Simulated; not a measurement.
# Lu2Br2O2, r2SCAN: a self-consistent calculation at fixed positions

Program: an electronic-structure code (development build), plane waves with its own PAW datasets. The cell matches entry 2214421 of the Crystallography Open Database, at 0.986 times its volume per atom.

## Input

Lengths are in Å, energies in eV and positions fractional. Keys for the starting density, mixing and convergence are left out.

```yaml
crystal:
  lattice:
    - [3.74730113, 0.0, 0.0]
    - [0.0, 3.74730113, 0.0]
    - [0.0, 0.0, 8.31561219]
  atoms:
    - { symbol: Lu, position: [0.75, 0.75, 0.36724] }
    - { symbol: Lu, position: [0.25, 0.25, 0.63276] }
    - { symbol: Br, position: [0.25, 0.25, 0.1718] }
    - { symbol: Br, position: [0.75, 0.75, 0.8282] }
    - { symbol: O, position: [0.75, 0.25, 0.5] }
    - { symbol: O, position: [0.25, 0.75, 0.5] }
kpoints:
  mp_grid: { grid: [5, 5, 2], shift: [0.0, 0.0, 0.0] }
magnetization:
  spin_polarized: false
scf:
  occupations: { method: methfessel_paxton, width: 0.1604 }
  lower_state_search: "off"
hamiltonian:
  pseudopotentials: { kind: paw }
  xc: r2scan
basis:
  ecutwfc: 500
```

## Result

- Free energy: -36223.9474 eV per cell, -6037.3246 eV per atom (its zero depends on the PAW datasets)
- Energy extrapolated to zero smearing: -36223.9474 eV per cell
- Valence electrons: 76
- k-points at the start of the run: 12
- Spin: not polarised

Electrons near each atom are the smooth valence density's integral over a sphere (radii in Å: Lu 1.40, Br 1.40, O 0.95). The spheres may overlap, only waves up to 11 Å⁻¹ are summed, and the values aren't ionic charges.

| Atom | Electrons |
|---|---|
| Lu 1 | 23.05 |
| Lu 2 | 23.05 |
| Br 3 | 6.15 |
| Br 4 | 6.15 |
| O 5 | 5.86 |
| O 6 | 5.86 |

Long-wave Fourier components of the smooth valence density, as its integral over the cell times exp(-iG·r), in electrons:

| h k l | d, Å | Re | Im |
|---|---|---|---|
| 0 0 1 | 8.316 | -37.2 | 0.00 |
| 0 0 2 | 4.158 | 1.91 | 0.00 |
| 0 1 1 | 3.416 | 20.8 | 0.00 |
| 0 1 -1 | 3.416 | -20.8 | 0.00 |
| 1 0 1 | 3.416 | 20.8 | 0.00 |
| 1 0 -1 | 3.416 | -20.8 | 0.00 |
| 0 1 2 | 2.784 | -36.9 | 0.00 |
| 0 1 -2 | 2.784 | 36.9 | 0.00 |
| 1 0 2 | 2.784 | -36.9 | 0.00 |
| 1 0 -2 | 2.784 | 36.9 | 0.00 |
| 0 0 3 | 2.772 | 13.0 | 0.00 |
| 1 1 0 | 2.650 | -27.8 | 0.00 |
| 1 -1 0 | 2.650 | 27.8 | 0.00 |
| 1 1 1 | 2.525 | 10.8 | 0.00 |

This state isn't known to be the ground state.
